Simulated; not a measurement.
# Pb4F4Br4, a composed functional: a self-consistent calculation at fixed positions

Program: an electronic-structure code (development build), plane waves with its own PAW datasets. The cell is strained, with displaced atoms. It was generated, and needn't be a real material.

## Input

Lengths are in Å, energies in eV and positions fractional. Keys for the starting density, mixing and convergence are left out.

```yaml
crystal:
  lattice:
    - [8.12211, -0.006938, 0.061322]
    - [-0.003469, 4.167501, 0.062605]
    - [4.116729, 0.110209, 7.549235]
  atoms:
    - { symbol: Pb, position: [0.389921, 0.444591, 0.208531] }
    - { symbol: Pb, position: [0.91531, 0.485559, 0.1955] }
    - { symbol: Pb, position: [0.356008, 0.966446, 0.817615] }
    - { symbol: Pb, position: [0.83899, 0.020901, 0.808583] }
    - { symbol: F, position: [0.984922, 0.964396, 0.013358] }
    - { symbol: F, position: [0.508345, 0.00923, 0.006305] }
    - { symbol: F, position: [0.265218, 0.466964, 0.997833] }
    - { symbol: F, position: [0.755216, 0.496932, 0.008456] }
    - { symbol: Br, position: [0.171264, 0.504458, 0.661073] }
    - { symbol: Br, position: [0.692148, 0.541742, 0.643924] }
    - { symbol: Br, position: [0.056496, 0.031235, 0.339756] }
    - { symbol: Br, position: [0.588874, 0.947418, 0.356735] }
kpoints:
  mp_grid: { grid: [3, 4, 3], shift: [0.0, 0.5, 0.0] }
magnetization:
  spin_polarized: false
scf:
  occupations: { method: methfessel_paxton, width: 0.0538 }
  lower_state_search: "off"
hamiltonian:
  pseudopotentials: { kind: paw }
  xc:
    exchange: { pbe: { weight: 1.0, kappa: 0.96, mu: 0.2119 } }
    correlation: pbe
basis:
  ecutwfc: 420
```

## Result

- Free energy: -61956.9790 eV per cell, -5163.0816 eV per atom (its zero depends on the PAW datasets)
- Energy extrapolated to zero smearing: -61956.9790 eV per cell
- Valence electrons: 112
- k-points at the start of the run: 18
- Spin: not polarised

Electrons near each atom are the smooth valence density's integral over a sphere (radii in Å: Pb 1.40, F 0.96, Br 1.40). The spheres may overlap, only waves up to 11 Å⁻¹ are summed, and the values aren't ionic charges.

| Atom | Electrons |
|---|---|
| Pb 1 | 11.77 |
| Pb 2 | 11.85 |
| Pb 3 | 11.77 |
| Pb 4 | 11.79 |
| F 5 | 6.68 |
| F 6 | 6.70 |
| F 7 | 6.70 |
| F 8 | 6.68 |
| Br 9 | 6.09 |
| Br 10 | 6.12 |
| Br 11 | 6.16 |
| Br 12 | 6.09 |

Long-wave Fourier components of the smooth valence density, as its integral over the cell times exp(-iG·r), in electrons:

| h k l | d, Å | Re | Im |
|---|---|---|---|
| 0 0 1 | 7.515 | 29.7 | -1.86 |
| 1 0 1 | 7.190 | -1.33 | -2.60 |
| 1 0 0 | 7.101 | 0.90 | 1.68 |
| 1 0 2 | 4.293 | -1.07 | -1.27 |
| 1 0 -1 | 4.236 | 0.84 | 1.34 |
| 0 1 0 | 4.166 | 0.09 | -1.92 |
| 2 0 1 | 4.061 | 0.30 | 0.48 |
| 0 0 2 | 3.758 | -8.89 | 0.68 |
| 0 1 1 | 3.691 | -3.10 | 17.4 |
| 1 1 1 | 3.625 | 1.59 | 5.83 |
| 1 -1 0 | 3.619 | 0.38 | 3.10 |
| 0 1 -1 | 3.598 | 6.22 | -21.4 |
| 2 0 2 | 3.595 | -2.74 | -18.5 |
| 1 -1 1 | 3.585 | -3.39 | -6.94 |

This state isn't known to be the ground state.
